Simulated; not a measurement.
# O6WHg2Cu, PBEsol: a self-consistent calculation at fixed positions

Program: an electronic-structure code (development build), plane waves with its own PAW datasets. The cell is a known structure type with other elements put in, at an estimated volume. It was generated, and needn't be a real material.

## Input

Lengths are in Å, energies in eV and positions fractional. Keys for the starting density, mixing and convergence are left out.

```yaml
crystal:
  lattice:
    - [0.0, 3.81123593, 3.81123593]
    - [3.81123593, 0.0, 3.81123593]
    - [3.81123593, 3.81123593, 0.0]
  atoms:
    - { symbol: O, position: [0.75, 0.25, 0.25] }
    - { symbol: O, position: [0.25, 0.75, 0.25] }
    - { symbol: O, position: [0.25, 0.75, 0.75] }
    - { symbol: O, position: [0.75, 0.25, 0.75] }
    - { symbol: O, position: [0.25, 0.25, 0.75] }
    - { symbol: O, position: [0.75, 0.75, 0.25] }
    - { symbol: W, position: [0.0, 0.0, 0.0] }
    - { symbol: Hg, position: [0.25, 0.25, 0.25] }
    - { symbol: Hg, position: [0.75, 0.75, 0.75] }
    - { symbol: Cu, position: [0.5, 0.5, 0.5] }
kpoints:
  mp_grid: { grid: [4, 4, 4], shift: [0.0, 0.0, 0.0] }
magnetization:
  spin_polarized: false
scf:
  occupations: { method: fermi_dirac }
  lower_state_search: "off"
hamiltonian:
  pseudopotentials: { kind: paw }
  xc: pbesol
basis:
  ecutwfc: 420
```

## Result

- Free energy: -47539.2122 eV per cell, -4753.9212 eV per atom (its zero depends on the PAW datasets)
- Energy extrapolated to zero smearing: -47539.1192 eV per cell
- Valence electrons: 109
- k-points at the start of the run: 8
- Spin: not polarised

Electrons near each atom are the smooth valence density's integral over a sphere (radii in Å: O 0.95, W 1.40, Hg 1.40, Cu 1.40). The spheres may overlap, only waves up to 11 Å⁻¹ are summed, and the values aren't ionic charges.

| Atom | Electrons |
|---|---|
| O 1 | 5.70 |
| O 2 | 5.70 |
| O 3 | 5.70 |
| O 4 | 5.70 |
| O 5 | 5.70 |
| O 6 | 5.70 |
| W 7 | 13.71 |
| Hg 8 | 18.33 |
| Hg 9 | 18.33 |
| Cu 10 | 19.89 |

Long-wave Fourier components of the smooth valence density, as its integral over the cell times exp(-iG·r), in electrons:

| h k l | d, Å | Re | Im |
|---|---|---|---|
| 0 0 1 | 4.401 | -6.58 | 0.00 |
| 0 1 0 | 4.401 | -6.58 | 0.00 |
| 1 0 0 | 4.401 | -6.58 | 0.00 |
| 1 1 1 | 4.401 | -6.58 | 0.00 |
| 0 1 1 | 3.811 | 5.32 | 0.00 |
| 1 0 1 | 3.811 | 5.32 | 0.00 |
| 1 1 0 | 3.811 | 5.32 | 0.00 |
| 0 1 -1 | 2.695 | 34.4 | 0.00 |
| 1 0 -1 | 2.695 | 34.4 | 0.00 |
| 1 1 2 | 2.695 | 34.4 | 0.00 |
| 1 2 1 | 2.695 | 34.4 | 0.00 |
| 1 -1 0 | 2.695 | 34.4 | 0.00 |
| 2 1 1 | 2.695 | 34.4 | 0.00 |
| 0 1 2 | 2.298 | -7.51 | 0.00 |

This state isn't known to be the ground state.
